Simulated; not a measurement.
# C4POH11, r2SCAN: a self-consistent calculation at fixed positions

Program: an electronic-structure code (development build), plane waves with its own PAW datasets. The system is an isolated atom, molecule or cluster in a periodic box.

## Input

Lengths are in Å, energies in eV and positions fractional. Keys for the starting density, mixing and convergence are left out.

```yaml
crystal:
  lattice:
    - [11.542017, 0.0, 0.0]
    - [0.0, 10.926636, 0.0]
    - [0.0, 0.0, 11.444661]
  atoms:
    - { symbol: C, position: [0.50072215, 0.472663241, 0.505506367] }
    - { symbol: C, position: [0.542496467, 0.591918787, 0.541848429] }
    - { symbol: C, position: [0.415112253, 0.430306545, 0.593977099] }
    - { symbol: C, position: [0.437696294, 0.481825215, 0.388763264] }
    - { symbol: P, position: [0.616115991, 0.361782915, 0.487529306] }
    - { symbol: O, position: [0.318524435, 0.510010195, 0.606178684] }
    - { symbol: H, position: [0.469739995, 0.663536486, 0.54671849] }
    - { symbol: H, position: [0.608775132, 0.625204893, 0.476719705] }
    - { symbol: H, position: [0.585639832, 0.588075352, 0.625296341] }
    - { symbol: H, position: [0.381347533, 0.336463514, 0.576262678] }
    - { symbol: H, position: [0.457522806, 0.416767231, 0.678765981] }
    - { symbol: H, position: [0.403296618, 0.392595326, 0.365792606] }
    - { symbol: H, position: [0.370152576, 0.54761424, 0.39421133] }
    - { symbol: H, position: [0.495073304, 0.512360958, 0.321234019] }
    - { symbol: H, position: [0.681475565, 0.431166091, 0.418489041] }
    - { symbol: H, position: [0.676568333, 0.393414098, 0.590756267] }
    - { symbol: H, position: [0.345972176, 0.566722984, 0.667452745] }
kpoints:
  mp_grid: { grid: [1, 1, 1], shift: [0.0, 0.0, 0.0] }
magnetization:
  spin_polarized: true
scf:
  occupations: { method: gaussian, width: 0.038 }
hamiltonian:
  pseudopotentials: { kind: paw }
  xc: r2scan
total_charge: 1
basis:
  ecutwfc: 500
```

## Result

- Free energy: -2503.4993 eV per cell, -147.2647 eV per atom (its zero depends on the PAW datasets)
- Energy extrapolated to zero smearing: -2503.4991 eV per cell
- Valence electrons: 37
- k-points at the start of the run: 1
- Spin: collinear
- Total spin moment of the cell: about 1.0 μB

Electrons near each atom are the smooth valence density's integral over a sphere (radii in Å: C 1.06, P 1.39, O 0.95, H 0.66). The spheres may overlap, only waves up to 11 Å⁻¹ are summed, and the values aren't ionic charges. The spin moments are the program's own, from other spheres that don't overlap.

| Atom | Electrons | Spin moment, μB |
|---|---|---|
| C 1 | 4.78 | 0.04 |
| C 2 | 4.67 | 0.02 |
| C 3 | 4.84 | 0.00 |
| C 4 | 4.72 | 0.00 |
| P 5 | 5.10 | 0.05 |
| O 6 | 5.91 | 0.06 |
| H 7 | 0.78 | 0.03 |
| H 8 | 0.83 | 0.00 |
| H 9 | 0.89 | 0.00 |
| H 10 | 0.86 | 0.01 |
| H 11 | 0.89 | 0.01 |
| H 12 | 0.89 | 0.00 |
| H 13 | 0.91 | 0.00 |
| H 14 | 0.90 | 0.00 |
| H 15 | 0.80 | 0.02 |
| H 16 | 0.73 | 0.01 |
| H 17 | 1.00 | 0.00 |

Long-wave Fourier components of the smooth valence density, as its integral over the cell times exp(-iG·r), in electrons:

| h k l | d, Å | Re | Im |
|---|---|---|---|
| 1 0 0 | 11.542 | -27.7 | -5.14 |
| 0 0 1 | 11.445 | -30.1 | 4.77 |
| 0 1 0 | 10.927 | -31.0 | -3.72 |
| 1 0 1 | 8.127 | 26.0 | 0.63 |
| 1 0 -1 | 8.127 | 19.3 | 5.14 |
| 1 1 0 | 7.935 | 23.8 | 8.26 |
| 1 -1 0 | 7.935 | 22.4 | 3.56 |
| 0 1 1 | 7.903 | 24.6 | -0.99 |
| 0 1 -1 | 7.903 | 25.4 | 7.00 |
| 1 1 1 | 6.521 | -22.2 | -4.26 |
| 1 1 -1 | 6.521 | -16.7 | -6.76 |
| 1 -1 1 | 6.521 | -21.3 | 0.09 |
| 1 -1 -1 | 6.521 | -14.6 | -4.03 |
| 2 0 0 | 5.771 | 9.28 | 5.27 |

This state isn't known to be the ground state.
